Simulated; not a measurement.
# Cs2SbAgCl6, revPBE0: a self-consistent calculation at fixed positions

Program: an electronic-structure code (development build), plane waves with its own PAW datasets. The cell is strained, with displaced atoms. It was generated, and needn't be a real material.

## Input

Lengths are in Å, energies in eV and positions fractional. Keys for the starting density, mixing and convergence are left out.

```yaml
crystal:
  lattice:
    - [0.046252, 5.155068, 5.109507]
    - [5.225538, -0.050892, 5.206651]
    - [5.12737, 5.154045, 0.047276]
  atoms:
    - { symbol: Cs, position: [0.244928, 0.250501, 0.23943] }
    - { symbol: Cs, position: [0.745153, 0.755833, 0.745883] }
    - { symbol: Sb, position: [0.997471, 0.998995, 0.996846] }
    - { symbol: Ag, position: [0.514873, 0.486951, 0.518707] }
    - { symbol: Cl, position: [0.732129, 0.268504, 0.239823] }
    - { symbol: Cl, position: [0.243546, 0.75709, 0.234612] }
    - { symbol: Cl, position: [0.237347, 0.746966, 0.780488] }
    - { symbol: Cl, position: [0.765058, 0.239294, 0.757869] }
    - { symbol: Cl, position: [0.224666, 0.232813, 0.784779] }
    - { symbol: Cl, position: [0.74259, 0.747407, 0.262378] }
kpoints:
  mp_grid: { grid: [2, 2, 2], shift: [0, 0, 0] }
magnetization:
  spin_polarized: false
scf:
  occupations: { method: fermi_dirac }
hamiltonian:
  pseudopotentials: { kind: paw }
  xc: revpbe0
basis:
  ecutwfc: 420
```

## Result

The hybrid ran on the mesh above. Its free energy and density were then corrected to a 3×3×3 mesh, by adding the change that a revPBE run showed between the two meshes.

- Free energy: -31956.0696 eV per cell, -3195.6070 eV per atom (its zero depends on the PAW datasets)
- Valence electrons: 94
- k-points at the start of the run: 8
- Spin: not polarised

Electrons near each atom are the smooth valence density's integral over a sphere (radii in Å: Cs 1.40, Sb 1.40, Ag 1.40, Cl 1.28). The spheres may overlap, only waves up to 11 Å⁻¹ are summed, and the values aren't ionic charges.

| Atom | Electrons |
|---|---|
| Cs 1 | 6.70 |
| Cs 2 | 6.70 |
| Sb 3 | 13.11 |
| Ag 4 | 18.00 |
| Cl 5 | 6.29 |
| Cl 6 | 6.29 |
| Cl 7 | 6.33 |
| Cl 8 | 6.34 |
| Cl 9 | 6.34 |
| Cl 10 | 6.31 |

Long-wave Fourier components of the smooth valence density, as its integral over the cell times exp(-iG·r), in electrons:

| h k l | d, Å | Re | Im |
|---|---|---|---|
| 0 1 0 | 6.048 | -3.65 | -1.20 |
| 1 1 1 | 5.970 | -2.38 | 2.63 |
| 1 0 0 | 5.898 | -2.99 | 1.90 |
| 0 0 1 | 5.896 | -0.75 | 1.86 |
| 1 0 1 | 5.180 | 27.3 | -4.03 |
| 0 1 1 | 5.152 | 27.6 | 0.10 |
| 1 1 0 | 5.133 | 27.8 | -1.53 |
| 1 2 1 | 3.688 | 23.9 | 0.18 |
| 1 -1 0 | 3.671 | 23.7 | -2.56 |
| 0 1 -1 | 3.663 | 23.6 | 0.54 |
| 1 1 2 | 3.635 | 23.3 | -2.77 |
| 2 1 1 | 3.629 | 23.3 | -2.01 |
| 1 0 -1 | 3.586 | 23.9 | -3.79 |
| 1 -1 1 | 3.144 | -6.03 | 3.91 |

This state isn't known to be the ground state.
